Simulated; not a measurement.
# Cu2Na2Te2, PBE: a self-consistent calculation at fixed positions

Program: an electronic-structure code (development build), plane waves with its own PAW datasets. The cell is a slab in vacuum. It was generated, and needn't be a real material.

## Input

Lengths are in Å, energies in eV and positions fractional. Keys for the starting density, mixing and convergence are left out.

```yaml
crystal:
  lattice:
    - [8.127047, 0.0, 0.0]
    - [0.058051, -4.173439, 0.0]
    - [0.0, 0.0, 14.08574]
  atoms:
    - { symbol: Cu, position: [0.678347, 0.736374, 0.153867] }
    - { symbol: Cu, position: [0.535818, 0.267545, 0.022301] }
    - { symbol: Na, position: [0.933138, 0.279866, 0.066526] }
    - { symbol: Na, position: [0.286508, 0.746405, 0.118225] }
    - { symbol: Te, position: [0.526973, 0.280847, 0.20992] }
    - { symbol: Te, position: [0.974203, 0.745726, 0.221448] }
kpoints:
  mp_grid: { grid: [3, 4, 1], shift: [0.5, 0.0, 0.0] }
magnetization:
  spin_polarized: false
scf:
  occupations: { method: fermi_dirac }
  lower_state_search: "off"
hamiltonian:
  pseudopotentials: { kind: paw }
  xc: pbe
basis:
  ecutwfc: 420
```

## Result

- Free energy: -30182.2055 eV per cell, -5030.3676 eV per atom (its zero depends on the PAW datasets)
- Energy extrapolated to zero smearing: -30182.1441 eV per cell
- Valence electrons: 88
- k-points at the start of the run: 7
- Spin: not polarised

Electrons near each atom are the smooth valence density's integral over a sphere (radii in Å: Cu 1.40, Na 1.40, Te 1.40). The spheres may overlap, only waves up to 11 Å⁻¹ are summed, and the values aren't ionic charges.

| Atom | Electrons |
|---|---|
| Cu 1 | 18.52 |
| Cu 2 | 18.11 |
| Na 3 | 8.26 |
| Na 4 | 8.30 |
| Te 5 | 14.16 |
| Te 6 | 14.08 |

Long-wave Fourier components of the smooth valence density, as its integral over the cell times exp(-iG·r), in electrons:

| h k l | d, Å | Re | Im |
|---|---|---|---|
| 0 0 1 | 14.086 | 50.2 | -58.1 |
| 1 0 0 | 8.126 | -19.9 | 20.6 |
| 0 0 2 | 7.043 | -9.01 | -48.3 |
| 1 0 1 | 7.039 | -2.97 | 18.0 |
| 1 0 -1 | 7.039 | -31.8 | 4.68 |
| 1 0 2 | 5.322 | 2.35 | 5.56 |
| 1 0 -2 | 5.322 | -22.0 | -14.0 |
| 0 0 3 | 4.695 | -18.7 | -4.48 |
| 0 1 0 | 4.173 | -7.37 | 0.48 |
| 1 0 3 | 4.065 | -3.44 | -3.22 |
| 1 0 -3 | 4.065 | -1.78 | -12.4 |
| 2 0 0 | 4.063 | 24.9 | -11.2 |
| 0 1 1 | 4.002 | 8.84 | -4.08 |
| 0 1 -1 | 4.002 | -18.0 | -13.2 |

This state isn't known to be the ground state.
